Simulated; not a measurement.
# Pt4Gd2, r2SCAN: a self-consistent calculation at fixed positions

Program: an electronic-structure code (development build), plane waves with its own PAW datasets. The cell matches entry 1522996 of the Crystallography Open Database, at 0.964 times its volume per atom.

## Input

Lengths are in Å, energies in eV and positions fractional. Keys for the starting density, mixing and convergence are left out.

```yaml
crystal:
  lattice:
    - [0.0, 3.77087198, 3.77087198]
    - [3.77087198, 0.0, 3.77087198]
    - [3.77087198, 3.77087198, 0.0]
  atoms:
    - { symbol: Pt, position: [0.625, 0.625, 0.625] }
    - { symbol: Pt, position: [0.125, 0.625, 0.625] }
    - { symbol: Pt, position: [0.625, 0.625, 0.125] }
    - { symbol: Pt, position: [0.625, 0.125, 0.625] }
    - { symbol: Gd, position: [0.0, 0.0, 0.0] }
    - { symbol: Gd, position: [0.25, 0.25, 0.25] }
kpoints:
  mp_grid: { grid: [4, 4, 4], shift: [0.0, 0.0, 0.0] }
magnetization:
  spin_polarized: true
scf:
  occupations: { method: fermi_dirac }
hamiltonian:
  pseudopotentials: { kind: paw }
  xc: r2scan
basis:
  ecutwfc: 500
```

## Result

- Free energy: -68846.4201 eV per cell, -11474.4033 eV per atom (its zero depends on the PAW datasets)
- Energy extrapolated to zero smearing: -68846.3767 eV per cell
- Valence electrons: 108
- k-points at the start of the run: 36 (the crystal's symmetry wasn't imposed)
- Spin: collinear
- Total spin moment of the cell: about 14.5 μB

Electrons near each atom are the smooth valence density's integral over a sphere (radii in Å: Pt 1.40, Gd 1.40). The spheres may overlap, only waves up to 11 Å⁻¹ are summed, and the values aren't ionic charges. The spin moments are the program's own, from other spheres that don't overlap.

| Atom | Electrons | Spin moment, μB |
|---|---|---|
| Pt 1 | 17.27 | -0.04 |
| Pt 2 | 17.27 | -0.04 |
| Pt 3 | 17.27 | -0.04 |
| Pt 4 | 17.27 | -0.04 |
| Gd 5 | 15.78 | 7.14 |
| Gd 6 | 15.78 | 7.14 |

Long-wave Fourier components of the smooth valence density, as its integral over the cell times exp(-iG·r), in electrons:

| h k l | d, Å | Re | Im |
|---|---|---|---|
| 0 0 1 | 4.354 | -6.49 | 6.49 |
| 0 1 0 | 4.354 | -6.49 | 6.49 |
| 1 0 0 | 4.354 | -6.49 | 6.49 |
| 1 1 1 | 4.354 | -6.49 | -6.49 |
| 0 1 -1 | 2.666 | 18.4 | 0.00 |
| 1 0 -1 | 2.666 | 18.4 | 0.00 |
| 1 1 2 | 2.666 | 18.4 | 0.00 |
| 1 2 1 | 2.666 | 18.4 | 0.00 |
| 1 -1 0 | 2.666 | 18.4 | 0.00 |
| 2 1 1 | 2.666 | 18.4 | 0.00 |
| 0 1 2 | 2.274 | 18.9 | 18.9 |
| 0 2 1 | 2.274 | 18.9 | 18.9 |
| 1 0 2 | 2.274 | 18.9 | 18.9 |
| 1 1 -1 | 2.274 | 18.9 | -18.9 |

This state isn't known to be the ground state.
